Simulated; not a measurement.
# Ni2NdSb2, r2SCAN: a self-consistent calculation at fixed positions

Program: an electronic-structure code (development build), plane waves with its own PAW datasets. The cell is a known structure type with other elements put in, then strained and with its atoms displaced. It was generated, and needn't be a real material.

## Input

Lengths are in Å, energies in eV and positions fractional. Keys for the starting density, mixing and convergence are left out.

```yaml
crystal:
  lattice:
    - [-0.010534, 4.549562, 0.00939]
    - [4.541478, -0.010534, -0.014504]
    - [2.282993, 2.25817, -5.507671]
  atoms:
    - { symbol: Ni, position: [0.763626, 0.267518, 0.477166] }
    - { symbol: Ni, position: [0.237959, 0.733934, 0.481836] }
    - { symbol: Nd, position: [0.038558, 0.977731, 0.008206] }
    - { symbol: Sb, position: [0.352129, 0.36656, 0.229319] }
    - { symbol: Sb, position: [0.599917, 0.556693, 0.764432] }
kpoints:
  mp_grid: { grid: [4, 4, 3], shift: [0.0, 0.0, 0.5] }
magnetization:
  spin_polarized: false
scf:
  occupations: { method: fermi_dirac }
  lower_state_search: standard
hamiltonian:
  pseudopotentials: { kind: paw }
  xc: r2scan
basis:
  ecutwfc: 500
```

## Result

- Free energy: -32032.7435 eV per cell, -6406.5487 eV per atom (its zero depends on the PAW datasets)
- Energy extrapolated to zero smearing: -32032.5217 eV per cell
- Valence electrons: 80
- k-points at the start of the run: 26
- Spin: not polarised

Electrons near each atom are the smooth valence density's integral over a sphere (radii in Å: Ni 1.38, Nd 1.40, Sb 1.40). The spheres may overlap, only waves up to 11 Å⁻¹ are summed, and the values aren't ionic charges.

| Atom | Electrons |
|---|---|
| Ni 1 | 17.45 |
| Ni 2 | 17.39 |
| Nd 3 | 11.47 |
| Sb 4 | 13.34 |
| Sb 5 | 13.28 |

Long-wave Fourier components of the smooth valence density, as its integral over the cell times exp(-iG·r), in electrons:

| h k l | d, Å | Re | Im |
|---|---|---|---|
| 0 0 1 | 5.505 | -19.2 | -4.75 |
| 1 0 0 | 4.211 | -4.37 | -4.62 |
| 0 1 1 | 4.208 | -2.14 | -2.61 |
| 1 0 1 | 4.199 | -10.4 | -5.88 |
| 0 1 0 | 4.189 | -12.2 | -3.11 |
| 1 -1 0 | 3.221 | -3.29 | -4.34 |
| 1 1 1 | 3.207 | -3.56 | 3.07 |
| 0 1 2 | 2.863 | 15.4 | 2.91 |
| 1 0 -1 | 2.862 | 14.0 | 0.55 |
| 1 0 2 | 2.851 | 16.1 | -0.02 |
| 0 1 -1 | 2.846 | 16.9 | 2.46 |
| 1 -1 -1 | 2.789 | 30.6 | -5.21 |
| 1 1 2 | 2.773 | 31.3 | 5.32 |
| 1 -1 1 | 2.772 | 36.1 | 0.58 |

This state isn't known to be the ground state.
